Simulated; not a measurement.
# SH2, r2SCAN: a self-consistent calculation at fixed positions

Program: an electronic-structure code (development build), plane waves with its own PAW datasets. The system is an isolated atom, molecule or cluster in a periodic box.

## Input

Lengths are in Å, energies in eV and positions fractional. Keys for the starting density, mixing and convergence are left out.

```yaml
crystal:
  lattice:
    - [8.751279, 0.0, 0.0]
    - [0.0, 9.04581, 0.0]
    - [0.0, 0.0, 9.533157]
  atoms:
    - { symbol: S, position: [0.450715309, 0.563959979, 0.513955279] }
    - { symbol: H, position: [0.549284691, 0.532749505, 0.41374912] }
    - { symbol: H, position: [0.464773467, 0.436040021, 0.58625088] }
kpoints:
  mp_grid: { grid: [1, 1, 1], shift: [0.0, 0.0, 0.0] }
magnetization:
  spin_polarized: false
scf:
  occupations: { method: fermi_dirac }
  lower_state_search: "off"
hamiltonian:
  pseudopotentials: { kind: paw }
  xc: r2scan
basis:
  ecutwfc: 500
```

## Result

- Free energy: -937.9601 eV per cell, -312.6534 eV per atom (its zero depends on the PAW datasets)
- Energy extrapolated to zero smearing: -937.9601 eV per cell
- Valence electrons: 8
- k-points at the start of the run: 1
- Spin: not polarised

Electrons near each atom are the smooth valence density's integral over a sphere (radii in Å: S 1.32, H 0.66). The spheres may overlap, only waves up to 11 Å⁻¹ are summed, and the values aren't ionic charges.

| Atom | Electrons |
|---|---|
| S 1 | 5.65 |
| H 2 | 0.78 |
| H 3 | 0.75 |

Long-wave Fourier components of the smooth valence density, as its integral over the cell times exp(-iG·r), in electrons:

| h k l | d, Å | Re | Im |
|---|---|---|---|
| 0 0 1 | 9.533 | -7.16 | 0.50 |
| 0 1 0 | 9.046 | -6.81 | 2.06 |
| 1 0 0 | 8.751 | -6.94 | -1.63 |
| 0 1 1 | 6.562 | 6.11 | -2.26 |
| 0 1 -1 | 6.562 | 6.09 | -1.51 |
| 1 0 1 | 6.447 | 6.47 | 1.04 |
| 1 0 -1 | 6.447 | 5.94 | 1.96 |
| 1 1 0 | 6.290 | 6.38 | -0.39 |
| 1 -1 0 | 6.290 | 5.47 | 3.11 |
| 1 1 1 | 5.250 | -5.97 | 0.72 |
| 1 1 -1 | 5.250 | -5.48 | -0.02 |
| 1 -1 1 | 5.250 | -5.09 | -2.54 |
| 1 -1 -1 | 5.250 | -4.65 | -3.18 |
| 0 0 2 | 4.767 | 5.11 | -0.77 |

This state isn't known to be the ground state.
